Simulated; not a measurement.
# Si4Ba, PBE: a self-consistent calculation at fixed positions

Program: an electronic-structure code (development build), plane waves with its own PAW datasets. The cell is a known structure type with other elements put in, at an estimated volume. It was generated, and needn't be a real material.

## Input

Lengths are in Å, energies in eV and positions fractional. Keys for the starting density, mixing and convergence are left out.

```yaml
crystal:
  lattice:
    - [0.0, 4.413802, 0.0]
    - [4.413802, 0.0, 0.0]
    - [2.206901, 2.206901, -5.231711]
  atoms:
    - { symbol: Si, position: [0.75, 0.25, 0.5] }
    - { symbol: Si, position: [0.25, 0.75, 0.5] }
    - { symbol: Si, position: [0.377, 0.377, 0.246] }
    - { symbol: Si, position: [0.623, 0.623, 0.754] }
    - { symbol: Ba, position: [0.0, 0.0, 0.0] }
kpoints:
  mp_grid: { grid: [5, 5, 4], shift: [0.0, 0.0, 0.5] }
magnetization:
  spin_polarized: false
scf:
  occupations: { method: fermi_dirac }
  lower_state_search: "off"
hamiltonian:
  pseudopotentials: { kind: paw }
  xc: pbe
basis:
  ecutwfc: 420
```

## Result

- Free energy: -8492.9333 eV per cell, -1698.5867 eV per atom (its zero depends on the PAW datasets)
- Energy extrapolated to zero smearing: -8492.9025 eV per cell
- Valence electrons: 26
- k-points at the start of the run: 30
- Spin: not polarised

Electrons near each atom are the smooth valence density's integral over a sphere (radii in Å: Si 1.40, Ba 1.40). The spheres may overlap, only waves up to 11 Å⁻¹ are summed, and the values aren't ionic charges.

| Atom | Electrons |
|---|---|
| Si 1 | 3.26 |
| Si 2 | 3.26 |
| Si 3 | 3.35 |
| Si 4 | 3.35 |
| Ba 5 | 7.46 |

Long-wave Fourier components of the smooth valence density, as its integral over the cell times exp(-iG·r), in electrons:

| h k l | d, Å | Re | Im |
|---|---|---|---|
| 0 0 1 | 5.232 | 1.56 | 0.00 |
| 0 1 0 | 4.067 | 2.46 | 0.00 |
| 0 1 1 | 4.067 | 2.46 | 0.00 |
| 1 0 0 | 4.067 | 2.46 | 0.00 |
| 1 0 1 | 4.067 | 2.46 | 0.00 |
| 1 1 1 | 3.121 | 3.62 | 0.00 |
| 1 -1 0 | 3.121 | 3.62 | 0.00 |
| 0 1 2 | 2.736 | 3.90 | 0.00 |
| 0 1 -1 | 2.736 | 3.90 | 0.00 |
| 1 0 2 | 2.736 | 3.90 | 0.00 |
| 1 0 -1 | 2.736 | 3.90 | 0.00 |
| 1 1 0 | 2.680 | 4.12 | 0.00 |
| 1 1 2 | 2.680 | 4.12 | 0.00 |
| 1 -1 1 | 2.680 | 4.12 | 0.00 |

This state isn't known to be the ground state.
